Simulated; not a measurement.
# TaCuF2, PBE0: a self-consistent calculation at fixed positions

Program: an electronic-structure code (development build), plane waves with its own PAW datasets. The cell is a known structure type with other elements put in, then strained and with its atoms displaced. It was generated, and needn't be a real material.

## Input

Lengths are in Å, energies in eV and positions fractional. Keys for the starting density, mixing and convergence are left out.

```yaml
crystal:
  lattice:
    - [3.278738, -0.056339, -0.008944]
    - [-1.68816, 2.796991, -0.010348]
    - [0.01595, -1.877596, 5.91075]
  atoms:
    - { symbol: Ta, position: [0.459998, 0.95302, 0.509123] }
    - { symbol: Cu, position: [0.992917, 0.990915, 0.016936], spin: 1.0 }
    - { symbol: F, position: [0.147287, 0.279817, 0.350726] }
    - { symbol: F, position: [0.890497, 0.811892, 0.653619] }
kpoints:
  mp_grid: { grid: [7, 7, 3], shift: [0, 0, 0] }
magnetization:
  spin_polarized: true
scf:
  occupations: { method: cold, width: 0.0371 }
hamiltonian:
  pseudopotentials: { kind: paw }
  xc: pbe0
basis:
  ecutwfc: 420
```

## Result

- Free energy: -18165.5796 eV per cell, -4541.3949 eV per atom (its zero depends on the PAW datasets)
- Energy extrapolated to zero smearing: -18165.5796 eV per cell
- Valence electrons: 46
- k-points at the start of the run: 74
- Spin: collinear
- Total spin moment of the cell: about -2.6 μB

Electrons near each atom are the smooth valence density's integral over a sphere (radii in Å: Ta 1.40, Cu 1.40, F 0.96). The spheres may overlap, only waves up to 11 Å⁻¹ are summed, and the values aren't ionic charges. The spin moments are the program's own, from other spheres that don't overlap.

| Atom | Electrons | Spin moment, μB |
|---|---|---|
| Ta 1 | 12.00 | -0.74 |
| Cu 2 | 18.37 | -0.03 |
| F 3 | 6.96 | -0.10 |
| F 4 | 6.93 | -0.09 |

Long-wave Fourier components of the smooth valence density, as its integral over the cell times exp(-iG·r), in electrons:

| h k l | d, Å | Re | Im |
|---|---|---|---|
| 0 0 1 | 5.901 | -0.47 | -1.15 |
| 0 0 2 | 2.950 | 17.2 | -3.72 |
| 1 -1 0 | 2.827 | 16.0 | 1.48 |
| 1 0 0 | 2.740 | 15.2 | -1.72 |
| 0 1 -1 | 2.739 | 15.6 | -1.88 |
| 1 -1 1 | 2.725 | 20.2 | -2.20 |
| 1 0 -1 | 2.658 | 20.9 | 3.63 |
| 0 1 0 | 2.633 | 20.0 | 2.16 |
| 1 -1 -1 | 2.404 | 9.12 | -0.38 |
| 0 1 -2 | 2.358 | 8.06 | 7.74 |
| 1 0 1 | 2.342 | 8.42 | 1.36 |
| 1 -1 2 | 2.227 | 0.48 | -3.17 |
| 1 0 -2 | 2.196 | 0.05 | 2.38 |
| 0 1 1 | 2.169 | 1.05 | 0.68 |

A later search on this cell and these settings reached a lower state, so the state above isn't the ground state.
